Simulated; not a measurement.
# CuLi, PBE: a self-consistent calculation at fixed positions

Program: an electronic-structure code (development build), plane waves with its own PAW datasets. The system is an isolated atom, molecule or cluster in a periodic box.

## Input

Lengths are in Å, energies in eV and positions fractional. Keys for the starting density, mixing and convergence are left out.

```yaml
crystal:
  lattice:
    - [8.599362, 0.0, 0.0]
    - [0.0, 10.459461, 0.0]
    - [0.0, 0.0, 10.118272]
  atoms:
    - { symbol: Cu, position: [0.391398, 0.999307, 0.741228] }
    - { symbol: Li, position: [0.413393, 0.751307, 0.795674] }
kpoints:
  mp_grid: { grid: [1, 1, 1], shift: [0.0, 0.0, 0.0] }
magnetization:
  spin_polarized: false
scf:
  occupations: { method: fermi_dirac }
  lower_state_search: "off"
hamiltonian:
  pseudopotentials: { kind: paw }
  xc: pbe
basis:
  ecutwfc: 420
```

## Result

- Free energy: -6826.6328 eV per cell, -3413.3164 eV per atom (its zero depends on the PAW datasets)
- Energy extrapolated to zero smearing: -6826.6317 eV per cell
- Valence electrons: 22
- k-points at the start of the run: 1
- Spin: not polarised

Electrons near each atom are the smooth valence density's integral over a sphere (radii in Å: Cu 1.40, Li 1.40). The spheres may overlap, only waves up to 11 Å⁻¹ are summed, and the values aren't ionic charges.

| Atom | Electrons |
|---|---|
| Cu 1 | 18.06 |
| Li 2 | 2.24 |

Long-wave Fourier components of the smooth valence density, as its integral over the cell times exp(-iG·r), in electrons:

| h k l | d, Å | Re | Im |
|---|---|---|---|
| 0 1 0 | 10.460 | 19.0 | 2.66 |
| 0 0 1 | 10.118 | -0.35 | 21.1 |
| 1 0 0 | 8.599 | -16.4 | -12.9 |
| 0 1 1 | 7.272 | -3.36 | 19.0 |
| 0 1 -1 | 7.272 | 1.51 | -17.8 |
| 1 1 0 | 6.643 | -12.8 | -13.5 |
| 1 -1 0 | 6.643 | -15.5 | -9.36 |
| 1 0 1 | 6.553 | 12.7 | -15.5 |
| 1 0 -1 | 6.553 | -12.2 | 16.1 |
| 1 1 1 | 5.553 | 14.0 | -12.4 |
| 1 1 -1 | 5.553 | -12.0 | 12.6 |
| 1 -1 1 | 5.553 | 9.56 | -13.9 |
| 1 -1 -1 | 5.553 | -8.77 | 16.0 |
| 0 2 0 | 5.230 | 15.2 | 0.67 |

This state isn't known to be the ground state.
